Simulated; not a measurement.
# Ca12O12, PBE +U: a self-consistent calculation at fixed positions

Program: an electronic-structure code (development build), plane waves with its own PAW datasets. The cell is a crystal's, with a point defect. It was generated, and needn't be a real material.

## Input

Lengths are in Å, energies in eV and positions fractional. Keys for the starting density, mixing and convergence are left out.

```yaml
crystal:
  lattice:
    - [0.0, 4.78547804, 4.78547804]
    - [4.78547804, 0.0, 4.78547804]
    - [7.17821706, 7.17821706, 0.0]
  atoms:
    - { symbol: Ca, position: [0.0, 0.0, 0.0] }
    - { symbol: Ca, position: [0.0, 0.0, 0.333333333] }
    - { symbol: Ca, position: [0.007689326, 0.007689326, 0.661540449] }
    - { symbol: Ca, position: [0.007689326, 0.492310674, 0.005126218] }
    - { symbol: Ca, position: [0.0, 0.5, 0.333333333] }
    - { symbol: Ca, position: [0.007689326, 0.492310674, 0.661540449] }
    - { symbol: Ca, position: [0.492310674, 0.007689326, 0.005126218] }
    - { symbol: Ca, position: [0.5, 0.0, 0.333333333] }
    - { symbol: Ca, position: [0.492310674, 0.007689326, 0.661540449] }
    - { symbol: Ca, position: [0.492310674, 0.492310674, 0.005126218] }
    - { symbol: Ca, position: [0.5, 0.5, 0.333333333] }
    - { symbol: Ca, position: [0.5, 0.5, 0.666666667] }
    - { symbol: O, position: [0.25, 0.25, 0.166666667] }
    - { symbol: O, position: [0.25, 0.25, 0.5] }
    - { symbol: O, position: [0.25, 0.25, 0.833333333] }
    - { symbol: O, position: [0.25, 0.75, 0.166666667] }
    - { symbol: O, position: [0.25, 0.75, 0.5] }
    - { symbol: O, position: [0.25, 0.75, 0.833333333] }
    - { symbol: O, position: [0.75, 0.25, 0.166666667] }
    - { symbol: O, position: [0.75, 0.25, 0.5] }
    - { symbol: O, position: [0.75, 0.25, 0.833333333] }
    - { symbol: O, position: [0.75, 0.75, 0.166666667] }
    - { symbol: O, position: [0.75, 0.75, 0.5] }
    - { symbol: O, position: [0.75, 0.75, 0.833333333], spin: 1.0 }
kpoints:
  mp_grid: { grid: [3, 3, 2], shift: [0.5, 0.5, 0.0] }
magnetization:
  spin_polarized: true
scf:
  occupations: { method: fermi_dirac, width: 0.031 }
hamiltonian:
  pseudopotentials: { kind: paw }
  xc: pbe
  hubbard:
    projectors: all-electron-ortho-atomic
    sites: [{ species: O, l: p, u_eff: 7.3 }]
basis:
  ecutwfc: 420
total_charge: 1
```

## Result

- Free energy: -28640.2492 eV per cell, -1193.3437 eV per atom (its zero depends on the PAW datasets)
- Energy extrapolated to zero smearing: -28640.2492 eV per cell
- Valence electrons: 191
- k-points at the start of the run: 8
- Spin: collinear
- Total spin moment of the cell: about 1.0 μB

Electrons near each atom are the smooth valence density's integral over a sphere (radii in Å: Ca 1.40, O 0.95). The spheres may overlap, only waves up to 11 Å⁻¹ are summed, and the values aren't ionic charges. The spin moments are the program's own, from other spheres that don't overlap.

| Atom | Electrons | Spin moment, μB |
|---|---|---|
| Ca 1 | 8.61 | 0.00 |
| Ca 2 | 8.60 | 0.00 |
| Ca 3 | 8.61 | 0.00 |
| Ca 4 | 8.60 | 0.00 |
| Ca 5 | 8.60 | 0.00 |
| Ca 6 | 8.60 | 0.00 |
| Ca 7 | 8.60 | 0.00 |
| Ca 8 | 8.60 | 0.00 |
| Ca 9 | 8.60 | 0.00 |
| Ca 10 | 8.61 | 0.00 |
| Ca 11 | 8.60 | 0.00 |
| Ca 12 | 8.61 | 0.00 |
| O 13 | 5.79 | 0.00 |
| O 14 | 5.79 | 0.00 |
| O 15 | 5.76 | 0.00 |
| O 16 | 5.76 | 0.00 |
| O 17 | 5.76 | 0.00 |
| O 18 | 5.76 | 0.00 |
| O 19 | 5.76 | 0.00 |
| O 20 | 5.76 | 0.00 |
| O 21 | 5.76 | 0.00 |
| O 22 | 5.76 | 0.00 |
| O 23 | 5.76 | 0.00 |
| O 24 | 5.49 | 0.87 |

Long-wave Fourier components of the smooth valence density, as its integral over the cell times exp(-iG·r), in electrons:

| h k l | d, Å | Re | Im |
|---|---|---|---|
| 0 0 1 | 8.289 | -0.88 | -1.53 |
| 1 1 1 | 5.861 | 1.08 | 1.87 |
| 0 1 1 | 5.526 | 1.10 | -0.63 |
| 0 1 0 | 5.526 | 0.00 | -2.65 |
| 1 0 0 | 5.526 | 0.00 | -2.65 |
| 1 0 1 | 5.526 | 1.10 | -0.63 |
| 1 1 0 | 4.785 | 0.40 | 0.00 |
| 1 1 2 | 4.785 | -1.20 | 2.08 |
| 0 0 2 | 4.144 | 1.28 | -2.21 |
| 0 1 2 | 4.021 | -0.20 | -0.12 |
| 1 0 -1 | 4.021 | -1.28 | -0.74 |
| 0 1 -1 | 4.021 | -1.28 | -0.74 |
| 1 0 2 | 4.021 | -0.20 | -0.12 |
| 1 1 3 | 3.384 | -0.09 | 0.00 |

This state isn't known to be the ground state.
